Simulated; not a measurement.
# Al4Lu2, PBE with spin-orbit coupling: a self-consistent calculation at fixed positions

Program: an electronic-structure code (development build), plane waves with its own PAW datasets. The cell is a known structure type with other elements put in, at an estimated volume. It was generated, and needn't be a real material.

## Input

Lengths are in Å, energies in eV and positions fractional. Keys for the starting density, mixing and convergence are left out.

```yaml
crystal:
  lattice:
    - [0.0, 3.819642, 3.819642]
    - [3.819642, 0.0, 3.819642]
    - [3.819642, 3.819642, 0.0]
  atoms:
    - { symbol: Al, position: [0.625, 0.625, 0.625] }
    - { symbol: Al, position: [0.125, 0.625, 0.625] }
    - { symbol: Al, position: [0.625, 0.625, 0.125] }
    - { symbol: Al, position: [0.625, 0.125, 0.625] }
    - { symbol: Lu, position: [0.0, 0.0, 0.0] }
    - { symbol: Lu, position: [0.25, 0.25, 0.25] }
kpoints:
  mp_grid: { grid: [4, 4, 4], shift: [0.0, 0.0, 0.0] }
magnetization:
  noncollinear: true
  spin_orbit: true
scf:
  occupations: { method: cold, width: 0.1424 }
hamiltonian:
  pseudopotentials: { kind: paw_fr }
  xc: pbe
basis:
  ecutwfc: 420
```

## Result

- Free energy: -31652.1114 eV per cell, -5275.3519 eV per atom (its zero depends on the PAW datasets)
- Energy extrapolated to zero smearing: -31652.1093 eV per cell
- Valence electrons: 62
- k-points at the start of the run: 8
- Spin: spinor wavefunctions, with every site's spin moment under 0.01 μB

Electrons near each atom are the smooth valence density's integral over a sphere (radii in Å: Al 1.40, Lu 1.40). The spheres may overlap, only waves up to 11 Å⁻¹ are summed, and the values aren't ionic charges.

| Atom | Electrons |
|---|---|
| Al 1 | 2.29 |
| Al 2 | 2.29 |
| Al 3 | 2.29 |
| Al 4 | 2.29 |
| Lu 5 | 22.95 |
| Lu 6 | 22.95 |

Long-wave Fourier components of the smooth valence density, as its integral over the cell times exp(-iG·r), in electrons:

| h k l | d, Å | Re | Im |
|---|---|---|---|
| 0 1 0 | 4.410 | 18.5 | -18.5 |
| 1 0 0 | 4.410 | 18.5 | -18.5 |
| 1 1 1 | 4.410 | 18.5 | 18.5 |
| 0 0 1 | 4.410 | 18.5 | -18.5 |
| 1 2 1 | 2.701 | 32.1 | 0.00 |
| 2 1 1 | 2.701 | 32.1 | 0.00 |
| 0 1 -1 | 2.701 | 32.1 | 0.00 |
| 1 0 -1 | 2.701 | 32.1 | 0.00 |
| 1 1 2 | 2.701 | 32.1 | 0.00 |
| 1 -1 0 | 2.701 | 32.1 | 0.00 |
| 0 1 2 | 2.303 | 14.3 | 14.3 |
| 0 2 1 | 2.303 | 14.3 | 14.3 |
| 1 0 2 | 2.303 | 14.3 | 14.3 |
| 1 1 -1 | 2.303 | 14.3 | -14.3 |

This state isn't known to be the ground state.
